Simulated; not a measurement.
# Rb, PBE: a self-consistent calculation at fixed positions

Program: an electronic-structure code (development build), plane waves with its own PAW datasets. The cell is a known structure type with other elements put in, at an estimated volume. It was generated, and needn't be a real material.

## Input

Lengths are in Å, energies in eV and positions fractional. Keys for the starting density, mixing and convergence are left out.

```yaml
crystal:
  lattice:
    - [-2.96396, 2.96396, 2.96396]
    - [2.96396, -2.96396, 2.96396]
    - [2.96396, 2.96396, -2.96396]
  atoms:
    - { symbol: Rb, position: [0.0, 0.0, 0.0] }
kpoints:
  mp_grid: { grid: [4, 4, 4], shift: [0.5, 0.5, 0.5] }
magnetization:
  spin_polarized: false
scf:
  occupations: { method: fermi_dirac }
  lower_state_search: "off"
hamiltonian:
  pseudopotentials: { kind: paw }
  xc: pbe
basis:
  ecutwfc: 420
```

## Result

- Free energy: -3267.3626 eV per cell, -3267.3626 eV per atom (its zero depends on the PAW datasets)
- Energy extrapolated to zero smearing: -3267.3413 eV per cell
- Valence electrons: 9
- k-points at the start of the run: 6
- Spin: not polarised

Electrons near each atom are the smooth valence density's integral over a sphere (radii in Å: Rb 1.40). The spheres may overlap, only waves up to 11 Å⁻¹ are summed, and the values aren't ionic charges.

| Atom | Electrons |
|---|---|
| Rb 1 | 7.43 |

Long-wave Fourier components of the smooth valence density, as its integral over the cell times exp(-iG·r), in electrons:

| h k l | d, Å | Re | Im |
|---|---|---|---|
| 0 0 1 | 4.192 | 5.71 | 0.00 |
| 0 1 0 | 4.192 | 5.71 | 0.00 |
| 0 1 -1 | 4.192 | 5.71 | 0.00 |
| 1 0 0 | 4.192 | 5.71 | 0.00 |
| 1 0 -1 | 4.192 | 5.71 | 0.00 |
| 1 -1 0 | 4.192 | 5.71 | 0.00 |
| 1 1 -1 | 2.964 | 4.13 | 0.00 |
| 1 -1 1 | 2.964 | 4.13 | 0.00 |
| 1 -1 -1 | 2.964 | 4.13 | 0.00 |
| 0 1 1 | 2.420 | 2.98 | 0.00 |
| 0 1 -2 | 2.420 | 2.98 | 0.00 |
| 0 2 -1 | 2.420 | 2.98 | 0.00 |
| 1 0 1 | 2.420 | 2.98 | 0.00 |
| 1 0 -2 | 2.420 | 2.98 | 0.00 |

This state isn't known to be the ground state.
